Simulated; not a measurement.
# SbCl3, a composed functional: a self-consistent calculation at fixed positions

Program: an electronic-structure code (development build), plane waves with its own PAW datasets. The system is an isolated atom, molecule or cluster in a periodic box.

## Input

Lengths are in Å, energies in eV and positions fractional. Keys for the starting density, mixing and convergence are left out.

```yaml
crystal:
  lattice:
    - [15.081624, 0.0, 0.0]
    - [0.0, 15.081624, 0.0]
    - [0.0, 0.0, 15.081624]
  atoms:
    - { symbol: Sb, position: [0.5, 0.5, 0.5] }
    - { symbol: Cl, position: [0.652795693, 0.5, 0.5] }
    - { symbol: Cl, position: [0.423602153, 0.632324952, 0.5] }
    - { symbol: Cl, position: [0.423602153, 0.367675048, 0.5] }
kpoints:
  mp_grid: { grid: [1, 1, 1], shift: [0.0, 0.0, 0.0] }
magnetization:
  spin_polarized: false
scf:
  occupations: { method: gaussian, width: 0.0474 }
  lower_state_search: "off"
hamiltonian:
  pseudopotentials: { kind: paw }
  xc: { exchange: r2scan, correlation: pbesol }
basis:
  ecutwfc: 500
```

## Result

- Free energy: -9769.3335 eV per cell, -2442.3334 eV per atom (its zero depends on the PAW datasets)
- Energy extrapolated to zero smearing: -9769.3335 eV per cell
- Valence electrons: 36
- k-points at the start of the run: 1
- Spin: not polarised

Electrons near each atom are the smooth valence density's integral over a sphere (radii in Å: Sb 1.40, Cl 1.28). The spheres may overlap, only waves up to 11 Å⁻¹ are summed, and the values aren't ionic charges.

| Atom | Electrons |
|---|---|
| Sb 1 | 13.08 |
| Cl 2 | 6.28 |
| Cl 3 | 6.28 |
| Cl 4 | 6.28 |

Long-wave Fourier components of the smooth valence density, as its integral over the cell times exp(-iG·r), in electrons:

| h k l | d, Å | Re | Im |
|---|---|---|---|
| 0 0 1 | 15.082 | -35.0 | 0.00 |
| 0 1 0 | 15.082 | -30.5 | 0.00 |
| 1 0 0 | 15.082 | -30.5 | -0.72 |
| 0 1 1 | 10.664 | 29.7 | 0.00 |
| 0 1 -1 | 10.664 | 29.7 | 0.00 |
| 1 0 1 | 10.664 | 29.7 | 0.70 |
| 1 0 -1 | 10.664 | 29.7 | 0.70 |
| 1 1 0 | 10.664 | 25.7 | -1.33 |
| 1 -1 0 | 10.664 | 25.7 | -1.33 |
| 1 1 1 | 8.707 | -25.1 | 1.29 |
| 1 1 -1 | 8.707 | -25.1 | 1.29 |
| 1 -1 1 | 8.707 | -25.1 | 1.29 |
| 1 -1 -1 | 8.707 | -25.1 | 1.29 |
| 0 0 2 | 7.541 | 32.4 | 0.00 |

This state isn't known to be the ground state.
